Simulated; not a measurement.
# VC2H6, r2SCAN: a self-consistent calculation at fixed positions

Program: an electronic-structure code (development build), plane waves with its own PAW datasets. The system is an isolated atom, molecule or cluster in a periodic box.

## Input

Lengths are in Å, energies in eV and positions fractional. Keys for the starting density, mixing and convergence are left out.

```yaml
crystal:
  lattice:
    - [13.096648, 0.0, 0.0]
    - [0.0, 11.927915, 0.0]
    - [0.0, 0.0, 10.168625]
  atoms:
    - { symbol: V, position: [0.491842624, 0.488896286, 0.515636736], spin: 2 }
    - { symbol: C, position: [0.642136865, 0.39270461, 0.554222622] }
    - { symbol: H, position: [0.62099238, 0.322589696, 0.621598534] }
    - { symbol: H, position: [0.665191278, 0.341835829, 0.462880316] }
    - { symbol: H, position: [0.706197912, 0.441887111, 0.59461543] }
    - { symbol: C, position: [0.352012386, 0.586864254, 0.478295154] }
    - { symbol: H, position: [0.293802088, 0.551444628, 0.541089024] }
    - { symbol: H, position: [0.368736434, 0.677410304, 0.500097261] }
    - { symbol: H, position: [0.329267705, 0.57114299, 0.378401466] }
kpoints:
  mp_grid: { grid: [1, 1, 1], shift: [0.0, 0.0, 0.0] }
magnetization:
  spin_polarized: true
scf:
  occupations: { method: fermi_dirac, width: 0.014 }
hamiltonian:
  pseudopotentials: { kind: paw }
  xc: r2scan
total_charge: 1
basis:
  ecutwfc: 500
```

## Result

- Free energy: -3507.2551 eV per cell, -389.6950 eV per atom (its zero depends on the PAW datasets)
- Energy extrapolated to zero smearing: -3507.2551 eV per cell
- Valence electrons: 26
- k-points at the start of the run: 1
- Spin: collinear
- Total spin moment of the cell: about 2.0 μB

Electrons near each atom are the smooth valence density's integral over a sphere (radii in Å: V 1.40, C 1.06, H 0.66). The spheres may overlap, only waves up to 11 Å⁻¹ are summed, and the values aren't ionic charges. The spin moments are the program's own, from other spheres that don't overlap.

| Atom | Electrons | Spin moment, μB |
|---|---|---|
| V 1 | 11.56 | 2.31 |
| C 2 | 4.19 | -0.11 |
| H 3 | 0.83 | 0.00 |
| H 4 | 0.79 | 0.00 |
| H 5 | 0.84 | 0.00 |
| C 6 | 4.32 | -0.10 |
| H 7 | 0.87 | 0.00 |
| H 8 | 0.81 | 0.01 |
| H 9 | 0.87 | 0.00 |

Long-wave Fourier components of the smooth valence density, as its integral over the cell times exp(-iG·r), in electrons:

| h k l | d, Å | Re | Im |
|---|---|---|---|
| 1 0 0 | 13.097 | -19.5 | -0.74 |
| 0 1 0 | 11.928 | -22.2 | -1.64 |
| 0 0 1 | 10.169 | -23.9 | 2.45 |
| 1 1 0 | 8.819 | 23.3 | 2.54 |
| 1 -1 0 | 8.819 | 11.0 | -0.17 |
| 1 0 1 | 8.032 | 15.8 | -0.91 |
| 1 0 -1 | 8.032 | 20.5 | 2.81 |
| 0 1 1 | 7.738 | 22.5 | -0.68 |
| 0 1 -1 | 7.738 | 18.7 | 3.22 |
| 1 1 1 | 6.662 | -20.9 | -0.22 |
| 1 1 -1 | 6.662 | -22.1 | -4.49 |
| 1 -1 1 | 6.662 | -7.60 | 0.74 |
| 1 -1 -1 | 6.662 | -13.6 | -1.04 |
| 2 0 0 | 6.548 | 6.96 | 1.02 |

This state isn't known to be the ground state.
